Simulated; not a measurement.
# EuPd3B, HSE06: a self-consistent calculation at fixed positions

Program: an electronic-structure code (development build), plane waves with its own PAW datasets. The cell matches entry 1511115 of the Crystallography Open Database, at 0.985 times its volume per atom.

## Input

Lengths are in Å, energies in eV and positions fractional. Keys for the starting density, mixing and convergence are left out.

```yaml
crystal:
  lattice:
    - [4.17488589, 0.0, 0.0]
    - [0.0, 4.17488589, 0.0]
    - [0.0, 0.0, 4.17488589]
  atoms:
    - { symbol: Eu, position: [0.0, 0.0, 0.0], spin: 7.0 }
    - { symbol: Pd, position: [0.0, 0.5, 0.5], spin: 1.0 }
    - { symbol: Pd, position: [0.5, 0.0, 0.5], spin: 1.0 }
    - { symbol: Pd, position: [0.5, 0.5, 0.0], spin: 1.0 }
    - { symbol: B, position: [0.5, 0.5, 0.5], spin: 0.0 }
kpoints:
  mp_grid: { grid: [3, 3, 3], shift: [0, 0, 0] }
magnetization:
  spin_polarized: true
scf:
  occupations: { method: fermi_dirac }
hamiltonian:
  pseudopotentials: { kind: paw }
  xc: hse06
basis:
  ecutwfc: 420
```

## Result

The hybrid ran on the mesh above. Its free energy and density were then corrected to a 4×4×4 mesh, by adding the change that a PBE run showed between the two meshes.

- Free energy: -29852.8574 eV per cell, -5970.5715 eV per atom (its zero depends on the PAW datasets)
- Valence electrons: 74
- k-points at the start of the run: 4
- Spin: collinear
- Total spin moment of the cell: about 7.0 μB

Electrons near each atom are the smooth valence density's integral over a sphere (radii in Å: Eu 1.40, Pd 1.40, B 1.15). The spheres may overlap, only waves up to 11 Å⁻¹ are summed, and the values aren't ionic charges. The spin moments are the program's own, from other spheres that don't overlap.

| Atom | Electrons | Spin moment, μB |
|---|---|---|
| Eu 1 | 15.07 | 6.85 |
| Pd 2 | 17.66 | -0.01 |
| Pd 3 | 17.66 | -0.01 |
| Pd 4 | 17.66 | -0.01 |
| B 5 | 3.34 | 0.00 |

Long-wave Fourier components of the smooth valence density, as its integral over the cell times exp(-iG·r), in electrons:

| h k l | d, Å | Re | Im |
|---|---|---|---|
| 0 0 1 | 4.175 | -3.84 | 0.00 |
| 0 1 0 | 4.175 | -3.84 | 0.00 |
| 1 0 0 | 4.175 | -3.84 | 0.00 |
| 0 1 1 | 2.952 | -0.58 | 0.00 |
| 0 1 -1 | 2.952 | -0.58 | 0.00 |
| 1 0 1 | 2.952 | -0.58 | 0.00 |
| 1 0 -1 | 2.952 | -0.58 | 0.00 |
| 1 1 0 | 2.952 | -0.58 | 0.00 |
| 1 -1 0 | 2.952 | -0.58 | 0.00 |
| 1 1 1 | 2.410 | 35.4 | 0.00 |
| 1 1 -1 | 2.410 | 35.4 | 0.00 |
| 1 -1 1 | 2.410 | 35.4 | 0.00 |
| 1 -1 -1 | 2.410 | 35.4 | 0.00 |
| 0 0 2 | 2.087 | 30.6 | 0.00 |

This state isn't known to be the ground state.
